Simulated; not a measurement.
# SnH6K2O6, PBE: a self-consistent calculation at fixed positions

Program: an electronic-structure code (development build), plane waves with its own PAW datasets. The cell is strained, with displaced atoms. It was generated, and needn't be a real material.

## Input

Lengths are in Å, energies in eV and positions fractional. Keys for the starting density, mixing and convergence are left out.

```yaml
crystal:
  lattice:
    - [3.201031, 1.94254, 4.291709]
    - [-3.418311, 2.018113, 4.424679]
    - [-0.043192, -3.898287, 4.330616]
  atoms:
    - { symbol: Sn, position: [0.992554, 0.004931, 0.992085] }
    - { symbol: H, position: [0.235717, 0.36428, 0.805717] }
    - { symbol: H, position: [0.797778, 0.225234, 0.366163] }
    - { symbol: H, position: [0.361827, 0.793826, 0.249085] }
    - { symbol: H, position: [0.763096, 0.647154, 0.203778] }
    - { symbol: H, position: [0.197309, 0.759778, 0.640651] }
    - { symbol: H, position: [0.637576, 0.20914, 0.766812] }
    - { symbol: K, position: [0.29181, 0.284283, 0.28839] }
    - { symbol: K, position: [0.728193, 0.699664, 0.716877] }
    - { symbol: O, position: [0.300801, 0.180101, 0.798349] }
    - { symbol: O, position: [0.799622, 0.295213, 0.169949] }
    - { symbol: O, position: [0.184498, 0.801495, 0.288263] }
    - { symbol: O, position: [0.710476, 0.82285, 0.197363] }
    - { symbol: O, position: [0.204059, 0.692757, 0.828013] }
    - { symbol: O, position: [0.82455, 0.192333, 0.699959] }
kpoints:
  mp_grid: { grid: [4, 4, 4], shift: [0.0, 0.5, 0.0] }
magnetization:
  spin_polarized: false
scf:
  occupations: { method: fermi_dirac }
  lower_state_search: "off"
hamiltonian:
  pseudopotentials: { kind: paw }
  xc: pbe
basis:
  ecutwfc: 420
```

## Result

- Free energy: -12604.3663 eV per cell, -840.2911 eV per atom (its zero depends on the PAW datasets)
- Energy extrapolated to zero smearing: -12604.3663 eV per cell
- Valence electrons: 74
- k-points at the start of the run: 32
- Spin: not polarised

Electrons near each atom are the smooth valence density's integral over a sphere (radii in Å: Sn 1.40, H 0.66, K 1.40, O 0.95). The spheres may overlap, only waves up to 11 Å⁻¹ are summed, and the values aren't ionic charges.

| Atom | Electrons |
|---|---|
| Sn 1 | 12.55 |
| H 2 | 0.90 |
| H 3 | 0.82 |
| H 4 | 1.12 |
| H 5 | 1.05 |
| H 6 | 0.89 |
| H 7 | 1.01 |
| K 8 | 7.83 |
| K 9 | 7.83 |
| O 10 | 5.77 |
| O 11 | 5.75 |
| O 12 | 5.85 |
| O 13 | 5.85 |
| O 14 | 5.76 |
| O 15 | 5.84 |

Long-wave Fourier components of the smooth valence density, as its integral over the cell times exp(-iG·r), in electrons:

| h k l | d, Å | Re | Im |
|---|---|---|---|
| 0 1 0 | 5.394 | 12.2 | -0.58 |
| 0 0 1 | 5.341 | 13.4 | 0.55 |
| 1 0 0 | 5.174 | 12.8 | 0.57 |
| 1 1 0 | 4.385 | 8.30 | 1.04 |
| 0 1 1 | 4.361 | 8.42 | -0.30 |
| 1 1 1 | 4.346 | 10.4 | 0.41 |
| 1 0 1 | 4.259 | 7.92 | 1.58 |
| 0 1 -1 | 3.405 | 8.52 | 0.62 |
| 1 0 -1 | 3.339 | 9.42 | -0.45 |
| 1 -1 0 | 3.307 | 9.08 | 0.10 |
| 1 2 1 | 2.893 | 4.22 | 0.44 |
| 1 1 -1 | 2.872 | 6.67 | 0.23 |
| 1 1 2 | 2.840 | 4.87 | -0.30 |
| 1 -1 1 | 2.817 | 5.89 | 1.25 |

This state isn't known to be the ground state.
